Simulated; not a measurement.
# La4Sn10, a composed functional: a self-consistent calculation at fixed positions

Program: an electronic-structure code (development build), plane waves with its own PAW datasets. The cell is disordered. It was generated, and needn't be a real material.

## Input

Lengths are in Å, energies in eV and positions fractional. Keys for the starting density, mixing and convergence are left out.

```yaml
crystal:
  lattice:
    - [7.682142, -0.408018, 2.152357]
    - [-0.22565, 6.129945, 1.099845]
    - [-0.228778, 1.264571, 8.657179]
  atoms:
    - { symbol: La, position: [0.279911, 0.793087, 0.246524] }
    - { symbol: La, position: [0.783027, 0.356373, 0.006983] }
    - { symbol: La, position: [0.90517, 0.899206, 0.517476] }
    - { symbol: La, position: [0.509503, 0.8952, 0.818314] }
    - { symbol: Sn, position: [0.162633, 0.584872, 0.888914] }
    - { symbol: Sn, position: [0.494805, 0.369125, 0.330279] }
    - { symbol: Sn, position: [0.456384, 0.501698, 0.626396] }
    - { symbol: Sn, position: [0.150268, 0.076256, 0.936071] }
    - { symbol: Sn, position: [0.867486, 0.930422, 0.879917] }
    - { symbol: Sn, position: [0.596597, 0.939876, 0.357677] }
    - { symbol: Sn, position: [0.407255, 0.310233, 0.986255] }
    - { symbol: Sn, position: [0.275483, 0.920366, 0.574447] }
    - { symbol: Sn, position: [0.135528, 0.314158, 0.610289] }
    - { symbol: Sn, position: [0.02271, 0.398105, 0.241833] }
kpoints:
  mp_grid: { grid: [3, 3, 3], shift: [0.0, 0.5, 0.0] }
magnetization:
  spin_polarized: false
scf:
  occupations: { method: gaussian, width: 0.0173 }
  lower_state_search: "off"
hamiltonian:
  pseudopotentials: { kind: paw }
  xc: { exchange: r2scan, correlation: pbe }
basis:
  ecutwfc: 500
```

## Result

- Free energy: -85437.8759 eV per cell, -6102.7054 eV per atom (its zero depends on the PAW datasets)
- Energy extrapolated to zero smearing: -85437.8756 eV per cell
- Valence electrons: 184
- k-points at the start of the run: 14
- Spin: not polarised

Electrons near each atom are the smooth valence density's integral over a sphere (radii in Å: La 1.40, Sn 1.40). The spheres may overlap, only waves up to 11 Å⁻¹ are summed, and the values aren't ionic charges.

| Atom | Electrons |
|---|---|
| La 1 | 8.32 |
| La 2 | 8.28 |
| La 3 | 8.25 |
| La 4 | 8.32 |
| Sn 5 | 12.47 |
| Sn 6 | 12.29 |
| Sn 7 | 12.35 |
| Sn 8 | 12.54 |
| Sn 9 | 12.45 |
| Sn 10 | 12.44 |
| Sn 11 | 12.47 |
| Sn 12 | 12.53 |
| Sn 13 | 12.32 |
| Sn 14 | 12.28 |

Long-wave Fourier components of the smooth valence density, as the integral over the cell of the density times exp(-iG·r), in electrons:

| h k l | d, Å | Re | Im |
|---|---|---|---|
| 0 0 1 | 8.014 | 4.05 | 11.9 |
| 1 0 0 | 7.709 | -5.79 | -33.5 |
| 1 0 1 | 6.456 | 28.0 | 10.8 |
| 0 1 0 | 5.865 | 4.21 | -10.7 |
| 0 1 1 | 5.741 | -13.0 | -1.77 |
| 1 -1 0 | 4.967 | 10.0 | 12.6 |
| 1 0 -1 | 4.951 | 1.91 | -6.10 |
| 1 1 1 | 4.760 | -1.30 | 12.7 |
| 1 -1 -1 | 4.463 | 2.42 | -29.2 |
| 1 1 0 | 4.417 | 0.29 | 9.94 |
| 0 1 -1 | 4.119 | 5.01 | -18.2 |
| 1 -1 1 | 4.016 | -5.93 | 12.2 |
| 0 0 2 | 4.007 | 11.2 | 20.7 |
| 1 0 2 | 4.006 | -9.27 | -8.50 |

This state isn't known to be the ground state.
